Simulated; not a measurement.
# La2Se2O8, a composed functional: a self-consistent calculation at fixed positions

Program: an electronic-structure code (development build), plane waves with its own PAW datasets. The cell is a known structure type with other elements put in, at an estimated volume. It was generated, and needn't be a real material.

## Input

Lengths are in Å, energies in eV and positions fractional. Keys for the starting density, mixing and convergence are left out.

```yaml
crystal:
  lattice:
    - [5.168085, 0.0, 0.0]
    - [-0.778208, 5.977182, 0.0]
    - [-1.519136, -1.563919, 6.214136]
  atoms:
    - { symbol: La, position: [0.0359, 0.31397, 0.20685] }
    - { symbol: La, position: [0.9641, 0.68603, 0.79315] }
    - { symbol: Se, position: [0.61154, 0.78124, 0.24744] }
    - { symbol: Se, position: [0.38846, 0.21876, 0.75256] }
    - { symbol: O, position: [0.5785, 0.0388, 0.418] }
    - { symbol: O, position: [0.4215, 0.9612, 0.582] }
    - { symbol: O, position: [0.7722, 0.8959, 0.1113] }
    - { symbol: O, position: [0.2278, 0.1041, 0.8887] }
    - { symbol: O, position: [0.3176, 0.6526, 0.1263] }
    - { symbol: O, position: [0.6824, 0.3474, 0.8737] }
    - { symbol: O, position: [0.7701, 0.6451, 0.3949] }
    - { symbol: O, position: [0.2299, 0.3549, 0.6051] }
kpoints:
  mp_grid: { grid: [4, 3, 3], shift: [0.0, 0.0, 0.0] }
magnetization:
  spin_polarized: false
scf:
  occupations: { method: fermi_dirac, width: 0.0626 }
  lower_state_search: "off"
hamiltonian:
  pseudopotentials: { kind: paw }
  xc: { exchange: r2scan, correlation: pbesol }
basis:
  ecutwfc: 500
```

## Result

- Free energy: -28066.1799 eV per cell, -2338.8483 eV per atom (its zero depends on the PAW datasets)
- Energy extrapolated to zero smearing: -28066.1460 eV per cell
- Valence electrons: 102
- k-points at the start of the run: 19
- Spin: not polarised

Electrons near each atom are the smooth valence density's integral over a sphere (radii in Å: La 1.40, Se 1.40, O 0.95). The spheres may overlap, only waves up to 11 Å⁻¹ are summed, and the values aren't ionic charges.

| Atom | Electrons |
|---|---|
| La 1 | 8.16 |
| La 2 | 8.16 |
| Se 3 | 19.13 |
| Se 4 | 19.13 |
| O 5 | 5.76 |
| O 6 | 5.76 |
| O 7 | 6.00 |
| O 8 | 6.00 |
| O 9 | 5.99 |
| O 10 | 5.99 |
| O 11 | 5.99 |
| O 12 | 5.99 |

Long-wave Fourier components of the smooth valence density, as its integral over the cell times exp(-iG·r), in electrons:

| h k l | d, Å | Re | Im |
|---|---|---|---|
| 0 0 1 | 6.214 | 2.71 | 0.00 |
| 0 1 0 | 5.796 | 5.79 | 0.00 |
| 1 0 0 | 4.941 | -17.4 | 0.00 |
| 0 1 -1 | 4.873 | -31.0 | 0.00 |
| 1 0 -1 | 4.491 | -14.3 | 0.00 |
| 1 -1 0 | 4.161 | 9.03 | 0.00 |
| 0 1 1 | 3.801 | 24.3 | 0.00 |
| 1 1 -1 | 3.564 | 29.2 | 0.00 |
| 1 -1 -1 | 3.537 | -33.0 | 0.00 |
| 1 1 0 | 3.457 | -34.4 | 0.00 |
| 1 0 1 | 3.448 | 27.7 | 0.00 |
| 1 -1 1 | 3.383 | 40.2 | 0.00 |
| 0 0 2 | 3.107 | -20.3 | 0.00 |
| 0 1 -2 | 3.068 | -1.72 | 0.00 |

This state isn't known to be the ground state.
